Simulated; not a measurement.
# B3C2Y2Sc4Ir4, revPBE: a self-consistent calculation at fixed positions

Program: an electronic-structure code (development build), plane waves with its own PAW datasets. The cell is a stack of two films. It was generated, and needn't be a real material.

## Input

Lengths are in Å, energies in eV and positions fractional. Keys for the starting density, mixing and convergence are left out.

```yaml
crystal:
  lattice:
    - [3.331998, 0.059471, 0.010583]
    - [0.05751, 3.218174, 0.004675]
    - [0.062335, 0.028474, 19.802544]
  atoms:
    - { symbol: B, position: [0.954458, 0.084555, 0.328148] }
    - { symbol: C, position: [0.023079, 0.041459, 0.254448] }
    - { symbol: C, position: [0.04583, 0.530788, 0.036858] }
    - { symbol: B, position: [0.995911, 0.023929, 0.172347] }
    - { symbol: B, position: [0.971459, 0.550771, 0.113575] }
    - { symbol: "Y", position: [0.514412, 0.074855, 0.056941] }
    - { symbol: "Y", position: [0.494207, 0.552657, 0.239413] }
    - { symbol: Sc, position: [0.933627, 0.448271, 0.414885] }
    - { symbol: Sc, position: [0.949805, 0.436281, 0.575916] }
    - { symbol: Sc, position: [0.867103, 0.488084, 0.725984] }
    - { symbol: Sc, position: [0.904993, 0.461816, 0.866436] }
    - { symbol: Ir, position: [0.475403, 0.920617, 0.499045] }
    - { symbol: Ir, position: [0.383497, 0.978873, 0.648723] }
    - { symbol: Ir, position: [0.43979, 0.954651, 0.794212] }
    - { symbol: Ir, position: [0.414502, 0.935556, 0.932134] }
kpoints:
  mp_grid: { grid: [5, 6, 1], shift: [0.0, 0.0, 0.5] }
magnetization:
  spin_polarized: false
scf:
  occupations: { method: gaussian, width: 0.0209 }
  lower_state_search: "off"
hamiltonian:
  pseudopotentials: { kind: paw }
  xc: revpbe
basis:
  ecutwfc: 420
```

## Result

- Free energy: -65018.6206 eV per cell, -4334.5747 eV per atom (its zero depends on the PAW datasets)
- Energy extrapolated to zero smearing: -65018.6197 eV per cell
- Valence electrons: 151
- k-points at the start of the run: 16
- Spin: not polarised

Electrons near each atom are the smooth valence density's integral over a sphere (radii in Å: B 1.15, C 1.06, Y 1.40, Sc 1.40, Ir 1.40). The spheres may overlap, only waves up to 11 Å⁻¹ are summed, and the values aren't ionic charges.

| Atom | Electrons |
|---|---|
| B 1 | 3.17 |
| C 2 | 4.31 |
| C 3 | 3.97 |
| B 4 | 3.04 |
| B 5 | 3.23 |
| Y 6 | 9.53 |
| Y 7 | 9.31 |
| Sc 8 | 9.79 |
| Sc 9 | 10.00 |
| Sc 10 | 10.13 |
| Sc 11 | 10.13 |
| Ir 12 | 15.97 |
| Ir 13 | 16.11 |
| Ir 14 | 16.25 |
| Ir 15 | 16.06 |

Long-wave Fourier components of the smooth valence density, as its integral over the cell times exp(-iG·r), in electrons:

| h k l | d, Å | Re | Im |
|---|---|---|---|
| 0 0 1 | 19.802 | -3.42 | 28.2 |
| 0 0 2 | 9.901 | 2.79 | 1.03 |
| 0 0 3 | 6.601 | -8.02 | 6.51 |
| 0 0 4 | 4.950 | 8.10 | 2.01 |
| 0 0 5 | 3.960 | -3.17 | -14.6 |
| 1 0 0 | 3.330 | -17.4 | -4.66 |
| 0 0 6 | 3.300 | -12.7 | 1.56 |
| 1 0 1 | 3.288 | -1.59 | -13.3 |
| 1 0 -1 | 3.281 | -10.7 | 7.66 |
| 0 1 0 | 3.217 | 15.3 | 5.32 |
| 0 1 1 | 3.176 | 0.35 | 11.8 |
| 0 1 -1 | 3.174 | 8.56 | -10.4 |
| 1 0 2 | 3.163 | -8.01 | -0.55 |
| 1 0 -2 | 3.151 | -0.68 | -4.06 |

This state isn't known to be the ground state.
